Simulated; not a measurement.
# Y4O4Cl4, PBE: a self-consistent calculation at fixed positions

Program: an electronic-structure code (development build), plane waves with its own PAW datasets. The cell is strained, with displaced atoms. It was generated, and needn't be a real material.

## Input

Lengths are in Å, energies in eV and positions fractional. Keys for the starting density, mixing and convergence are left out.

```yaml
crystal:
  lattice:
    - [4.049003, -0.183299, -6.799996]
    - [-0.095447, 3.979015, 0.051976]
    - [3.98806, -0.007595, 6.76394]
  atoms:
    - { symbol: "Y", position: [0.391009, 0.51729, 0.576827] }
    - { symbol: "Y", position: [0.895703, 0.41214, 0.081091] }
    - { symbol: "Y", position: [0.32682, 0.98002, 0.146038] }
    - { symbol: "Y", position: [0.871333, 0.927099, 0.674867] }
    - { symbol: O, position: [0.002395, 0.945362, 0.98506] }
    - { symbol: O, position: [0.512409, 0.004756, 0.475433] }
    - { symbol: O, position: [0.263801, 0.495959, 0.230264] }
    - { symbol: O, position: [0.740763, 0.502023, 0.741117] }
    - { symbol: Cl, position: [0.176716, 0.470564, 0.85073] }
    - { symbol: Cl, position: [0.686239, 0.480211, 0.32004] }
    - { symbol: Cl, position: [0.048422, 0.000823, 0.41085] }
    - { symbol: Cl, position: [0.596247, 0.003906, 0.940389] }
kpoints:
  mp_grid: { grid: [3, 5, 3], shift: [0.0, 0.5, 0.0] }
magnetization:
  spin_polarized: false
scf:
  occupations: { method: gaussian, width: 0.096 }
  lower_state_search: "off"
hamiltonian:
  pseudopotentials: { kind: paw }
  xc: pbe
basis:
  ecutwfc: 420
```

## Result

- Free energy: -22006.0122 eV per cell, -1833.8343 eV per atom (its zero depends on the PAW datasets)
- Energy extrapolated to zero smearing: -22006.0122 eV per cell
- Valence electrons: 96
- k-points at the start of the run: 23
- Spin: not polarised

Electrons near each atom are the smooth valence density's integral over a sphere (radii in Å: Y 1.40, O 0.95, Cl 1.28). The spheres may overlap, only waves up to 11 Å⁻¹ are summed, and the values aren't ionic charges.

| Atom | Electrons |
|---|---|
| Y 1 | 8.67 |
| Y 2 | 8.78 |
| Y 3 | 8.99 |
| Y 4 | 8.93 |
| O 5 | 5.73 |
| O 6 | 5.61 |
| O 7 | 5.69 |
| O 8 | 5.66 |
| Cl 9 | 6.30 |
| Cl 10 | 6.24 |
| Cl 11 | 6.25 |
| Cl 12 | 6.28 |

Long-wave Fourier components of the smooth valence density, as the integral over the cell of the density times exp(-iG·r), in electrons:

| h k l | d, Å | Re | Im |
|---|---|---|---|
| 1 0 0 | 6.934 | 2.47 | 0.64 |
| 0 0 1 | 6.885 | 3.24 | -1.40 |
| 1 0 -1 | 6.780 | 22.7 | -3.69 |
| 1 0 1 | 4.015 | 0.35 | 2.08 |
| 0 1 0 | 3.975 | 0.14 | 0.93 |
| 2 0 -1 | 3.953 | -4.25 | -3.16 |
| 1 0 -2 | 3.925 | 1.02 | -2.08 |
| 1 -1 0 | 3.532 | 1.57 | 0.32 |
| 0 1 -1 | 3.484 | 4.97 | -1.87 |
| 1 -1 -1 | 3.468 | -5.45 | -10.4 |
| 2 0 0 | 3.467 | -1.56 | 9.34 |
| 0 0 2 | 3.443 | 2.26 | -6.13 |
| 0 1 1 | 3.402 | -2.67 | -3.36 |
| 1 1 -1 | 3.391 | 3.92 | -5.31 |

This state isn't known to be the ground state.
